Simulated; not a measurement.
# Tl2Ba3Cl2O5, a composed functional: a self-consistent calculation at fixed positions

Program: an electronic-structure code (development build), plane waves with its own PAW datasets. The cell is strained, with displaced atoms. It was generated, and needn't be a real material.

## Input

Lengths are in Å, energies in eV and positions fractional. Keys for the starting density, mixing and convergence are left out.

```yaml
crystal:
  lattice:
    - [0.019382, 4.401167, 0.018073]
    - [4.404123, 0.019382, 0.011232]
    - [2.179, 2.157576, -12.655318]
  atoms:
    - { symbol: Tl, position: [0.590726, 0.579959, 0.816337] }
    - { symbol: Tl, position: [0.417686, 0.423046, 0.159048] }
    - { symbol: Ba, position: [0.982068, 0.997764, 0.002308] }
    - { symbol: Ba, position: [0.18544, 0.17429, 0.6608] }
    - { symbol: Ba, position: [0.830854, 0.840533, 0.330195] }
    - { symbol: Cl, position: [0.710108, 0.704219, 0.580616] }
    - { symbol: Cl, position: [0.281679, 0.296291, 0.417932] }
    - { symbol: O, position: [0.509149, 0.501611, 0.012679] }
    - { symbol: O, position: [0.599201, 0.093731, 0.825473] }
    - { symbol: O, position: [0.092311, 0.580231, 0.823619] }
    - { symbol: O, position: [0.399829, 0.919523, 0.176998] }
    - { symbol: O, position: [0.879097, 0.413998, 0.187583] }
kpoints:
  mp_grid: { grid: [4, 4, 2], shift: [0.5, 0.5, 0.5] }
magnetization:
  spin_polarized: false
scf:
  occupations: { method: fermi_dirac, width: 0.073 }
  lower_state_search: "off"
hamiltonian:
  pseudopotentials: { kind: paw }
  xc: { exchange: pbe, correlation: pbe }
basis:
  ecutwfc: 420
```

## Result

- Free energy: -45740.5867 eV per cell, -3811.7156 eV per atom (its zero depends on the PAW datasets)
- Energy extrapolated to zero smearing: -45740.5704 eV per cell
- Valence electrons: 100
- k-points at the start of the run: 16
- Spin: not polarised

Electrons near each atom are the smooth valence density's integral over a sphere (radii in Å: Tl 1.40, Ba 1.40, Cl 1.28, O 0.95). The spheres may overlap, only waves up to 11 Å⁻¹ are summed, and the values aren't ionic charges.

| Atom | Electrons |
|---|---|
| Tl 1 | 11.36 |
| Tl 2 | 11.76 |
| Ba 3 | 7.29 |
| Ba 4 | 7.33 |
| Ba 5 | 7.34 |
| Cl 6 | 6.24 |
| Cl 7 | 6.24 |
| O 8 | 5.70 |
| O 9 | 5.56 |
| O 10 | 5.56 |
| O 11 | 5.57 |
| O 12 | 5.58 |

Long-wave Fourier components of the smooth valence density, as its integral over the cell times exp(-iG·r), in electrons:

| h k l | d, Å | Re | Im |
|---|---|---|---|
| 0 0 1 | 12.669 | 16.2 | -0.29 |
| 0 0 2 | 6.335 | -14.1 | -2.64 |
| 0 1 0 | 4.343 | -13.4 | -0.52 |
| 1 0 0 | 4.342 | -13.1 | 1.77 |
| 0 1 1 | 4.335 | -11.3 | -0.95 |
| 1 0 1 | 4.330 | -12.2 | 0.81 |
| 0 0 3 | 4.223 | -17.1 | -3.42 |
| 1 0 -1 | 3.916 | -3.86 | 1.11 |
| 0 1 -1 | 3.913 | -3.27 | 0.61 |
| 0 1 2 | 3.897 | -1.25 | 0.91 |
| 1 0 2 | 3.890 | -3.08 | 1.78 |
| 1 0 -2 | 3.337 | 9.51 | -4.41 |
| 0 1 -2 | 3.333 | 8.96 | -2.08 |
| 0 1 3 | 3.316 | 9.89 | 4.00 |

This state isn't known to be the ground state.
